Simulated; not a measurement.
# Ir2O4, r2SCAN +U with spin-orbit coupling: a self-consistent calculation at fixed positions

Program: an electronic-structure code (development build), plane waves with its own PAW datasets. The cell is a known structure type with other elements put in, at an estimated volume. It was generated, and needn't be a real material.

## Input

Lengths are in Å, energies in eV and positions fractional. Keys for the starting density, mixing and convergence are left out.

```yaml
crystal:
  lattice:
    - [4.62537326, 0.0, 0.0]
    - [0.0, 4.62537326, 0.0]
    - [0.0, 0.0, 3.04049687]
  atoms:
    - { symbol: Ir, position: [0.0, 0.0, 0.0] }
    - { symbol: Ir, position: [0.5, 0.5, 0.5] }
    - { symbol: O, position: [0.304, 0.304, 0.0] }
    - { symbol: O, position: [0.696, 0.696, 0.0] }
    - { symbol: O, position: [0.804, 0.196, 0.5] }
    - { symbol: O, position: [0.196, 0.804, 0.5] }
kpoints:
  mp_grid: { grid: [4, 4, 6], shift: [0.0, 0.0, 0.0] }
magnetization:
  noncollinear: true
  spin_orbit: true
scf:
  occupations: { method: fermi_dirac }
hamiltonian:
  pseudopotentials: { kind: paw_fr }
  xc: r2scan
  hubbard:
    projectors: all-electron-ortho-atomic
    sites: [{ species: Ir, l: d, u_eff: 2.64 }]
basis:
  ecutwfc: 500
```

## Result

- Free energy: -26113.4871 eV per cell, -4352.2478 eV per atom (its zero depends on the PAW datasets)
- Energy extrapolated to zero smearing: -26113.4417 eV per cell
- Valence electrons: 58
- k-points at the start of the run: 24
- Spin: spinor wavefunctions, with every site's spin moment under 0.01 μB

Electrons near each atom are the smooth valence density's integral over a sphere (radii in Å: Ir 1.40, O 0.95). The spheres may overlap, only waves up to 11 Å⁻¹ are summed, and the values aren't ionic charges.

| Atom | Electrons |
|---|---|
| Ir 1 | 16.52 |
| Ir 2 | 16.52 |
| O 3 | 5.79 |
| O 4 | 5.79 |
| O 5 | 5.79 |
| O 6 | 5.79 |

Eigenvalues of the Hubbard occupation matrices (spin and orbital together):

- Ir 1 5d: 0.39 0.39 0.41 0.41 0.79 0.79 0.94 0.94 0.98 0.98
- Ir 2 5d: 0.39 0.39 0.41 0.41 0.79 0.79 0.94 0.94 0.98 0.98

Long-wave Fourier components of the smooth valence density, as its integral over the cell times exp(-iG·r), in electrons:

| h k l | d, Å | Re | Im |
|---|---|---|---|
| 1 1 0 | 3.271 | 23.1 | 0.00 |
| 1 -1 0 | 3.271 | 23.1 | 0.00 |
| 0 1 1 | 2.541 | 11.2 | 0.00 |
| 0 1 -1 | 2.541 | 11.2 | 0.00 |
| 1 0 1 | 2.541 | 11.2 | 0.00 |
| 1 0 -1 | 2.541 | 11.2 | 0.00 |
| 0 2 0 | 2.313 | 3.46 | 0.00 |
| 2 0 0 | 2.313 | 3.46 | 0.00 |
| 1 1 1 | 2.227 | -12.1 | 0.00 |
| 1 1 -1 | 2.227 | -12.1 | 0.00 |
| 1 -1 1 | 2.227 | 12.1 | 0.00 |
| 1 -1 -1 | 2.227 | 12.1 | 0.00 |
| 1 2 0 | 2.068 | 7.49 | 0.00 |
| 1 -2 0 | 2.068 | -7.49 | 0.00 |

A later search on this cell and these settings reached a state 2.2 meV per atom lower, so the state above isn't the ground state.
